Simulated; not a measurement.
# Hg3Sr3O6, revPBE: a self-consistent calculation at fixed positions

Program: an electronic-structure code (development build), plane waves with its own PAW datasets. The cell is a slab in vacuum. It was generated, and needn't be a real material.

## Input

Lengths are in Å, energies in eV and positions fractional. Keys for the starting density, mixing and convergence are left out.

```yaml
crystal:
  lattice:
    - [3.70263, 0.0, 0.0]
    - [1.790362, 3.225999, 0.0]
    - [0.0, 0.0, 30.303009]
  atoms:
    - { symbol: Hg, position: [0.380358, 0.866002, 0.23036] }
    - { symbol: Hg, position: [0.634016, 0.359941, 0.031927] }
    - { symbol: Hg, position: [0.018456, 0.393355, 0.430071] }
    - { symbol: Sr, position: [0.383401, 0.719953, 0.531513] }
    - { symbol: Sr, position: [0.635719, 0.193733, 0.329598] }
    - { symbol: Sr, position: [4.0e-05, 0.562273, 0.130616] }
    - { symbol: O, position: [0.007731, 0.36873, 0.490484] }
    - { symbol: O, position: [0.370701, 0.840497, 0.291812] }
    - { symbol: O, position: [0.632348, 0.328468, 0.092134] }
    - { symbol: O, position: [0.007322, 0.430214, 0.368978] }
    - { symbol: O, position: [0.643763, 0.063551, 0.568555] }
    - { symbol: O, position: [0.386854, 0.899814, 0.168022] }
kpoints:
  mp_grid: { grid: [6, 6, 1], shift: [0.5, 0.0, 0.0] }
magnetization:
  spin_polarized: false
scf:
  occupations: { method: methfessel_paxton, width: 0.0184 }
  lower_state_search: "off"
hamiltonian:
  pseudopotentials: { kind: paw }
  xc: revpbe
basis:
  ecutwfc: 420
```

## Result

- Free energy: -55530.3760 eV per cell, -4627.5313 eV per atom (its zero depends on the PAW datasets)
- Energy extrapolated to zero smearing: -55530.3757 eV per cell
- Valence electrons: 126
- k-points at the start of the run: 18
- Spin: not polarised

Electrons near each atom are the smooth valence density's integral over a sphere (radii in Å: Hg 1.40, Sr 1.40, O 0.95). The spheres may overlap, only waves up to 11 Å⁻¹ are summed, and the values aren't ionic charges.

| Atom | Electrons |
|---|---|
| Hg 1 | 19.14 |
| Hg 2 | 18.84 |
| Hg 3 | 19.27 |
| Sr 4 | 8.25 |
| Sr 5 | 8.28 |
| Sr 6 | 8.29 |
| O 7 | 5.76 |
| O 8 | 5.77 |
| O 9 | 5.79 |
| O 10 | 5.79 |
| O 11 | 5.45 |
| O 12 | 5.75 |

Long-wave Fourier components of the smooth valence density, as its integral over the cell times exp(-iG·r), in electrons:

| h k l | d, Å | Re | Im |
|---|---|---|---|
| 0 0 1 | 30.303 | -12.9 | -62.6 |
| 0 0 2 | 15.152 | 18.0 | -8.05 |
| 0 0 3 | 10.101 | -6.96 | -12.0 |
| 0 0 4 | 7.576 | 14.5 | -8.63 |
| 0 0 5 | 6.061 | 9.05 | -13.8 |
| 0 0 6 | 5.051 | -7.07 | -16.5 |
| 0 0 7 | 4.329 | 8.46 | -3.47 |
| 0 0 8 | 3.788 | -5.38 | -9.08 |
| 0 0 9 | 3.367 | 18.5 | -9.80 |
| 1 0 0 | 3.237 | -10.9 | -0.05 |
| 0 1 0 | 3.226 | -12.9 | -11.1 |
| 1 0 1 | 3.219 | -31.0 | 18.0 |
| 1 0 -1 | 3.219 | -12.3 | 3.46 |
| 0 1 1 | 3.208 | 4.14 | 0.38 |

This state isn't known to be the ground state.
